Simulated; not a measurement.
# W2F6, B3LYP: a self-consistent calculation at fixed positions

Program: an electronic-structure code (development build), plane waves with its own PAW datasets. The cell is a known structure type with other elements put in, at an estimated volume. It was generated, and needn't be a real material.

## Input

Lengths are in Å, energies in eV and positions fractional. Keys for the starting density, mixing and convergence are left out.

```yaml
crystal:
  lattice:
    - [5.801408, 0.0, 0.0]
    - [0.0, 5.801408, 0.0]
    - [0.0, 0.0, 4.304535]
  atoms:
    - { symbol: W, position: [0.25, 0.25, 0.9336] }
    - { symbol: W, position: [0.75, 0.75, 0.0664] }
    - { symbol: F, position: [0.0, 0.0, 0.0] }
    - { symbol: F, position: [0.5, 0.0, 0.0] }
    - { symbol: F, position: [0.5, 0.5, 0.0] }
    - { symbol: F, position: [0.0, 0.5, 0.0] }
    - { symbol: F, position: [0.25, 0.25, 0.494] }
    - { symbol: F, position: [0.75, 0.75, 0.506] }
kpoints:
  mp_grid: { grid: [2, 2, 3], shift: [0, 0, 0] }
magnetization:
  spin_polarized: false
scf:
  occupations: { method: fermi_dirac }
hamiltonian:
  pseudopotentials: { kind: paw }
  xc: b3lyp
basis:
  ecutwfc: 420
```

## Result

The hybrid ran on the mesh above. Its free energy and density were then corrected to a 3×3×4 mesh, by adding the change that a BLYP run showed between the two meshes.

- Free energy: -25656.2366 eV per cell, -3207.0296 eV per atom (its zero depends on the PAW datasets)
- Valence electrons: 70
- k-points at the start of the run: 6
- Spin: not polarised

Electrons near each atom are the smooth valence density's integral over a sphere (radii in Å: W 1.40, F 0.96). The spheres may overlap, only waves up to 11 Å⁻¹ are summed, and the values aren't ionic charges.

| Atom | Electrons |
|---|---|
| W 1 | 12.48 |
| W 2 | 12.48 |
| F 3 | 6.77 |
| F 4 | 6.77 |
| F 5 | 6.77 |
| F 6 | 6.77 |
| F 7 | 6.78 |
| F 8 | 6.78 |

Long-wave Fourier components of the smooth valence density, as its integral over the cell times exp(-iG·r), in electrons:

| h k l | d, Å | Re | Im |
|---|---|---|---|
| 0 0 1 | 4.304 | 30.5 | 0.00 |
| 1 1 0 | 4.102 | -31.0 | 0.00 |
| 1 -1 0 | 4.102 | 31.0 | 0.00 |
| 0 1 1 | 3.457 | 6.38 | 0.00 |
| 0 1 -1 | 3.457 | -6.38 | 0.00 |
| 1 0 1 | 3.457 | 6.38 | 0.00 |
| 1 0 -1 | 3.457 | -6.38 | 0.00 |
| 1 1 1 | 2.970 | -2.24 | 0.00 |
| 1 1 -1 | 2.970 | -2.24 | 0.00 |
| 1 -1 1 | 2.970 | 2.24 | 0.00 |
| 1 -1 -1 | 2.970 | 2.24 | 0.00 |
| 0 2 0 | 2.901 | -3.09 | 0.00 |
| 2 0 0 | 2.901 | -3.09 | 0.00 |
| 0 2 1 | 2.405 | 18.3 | 0.00 |

This state isn't known to be the ground state.
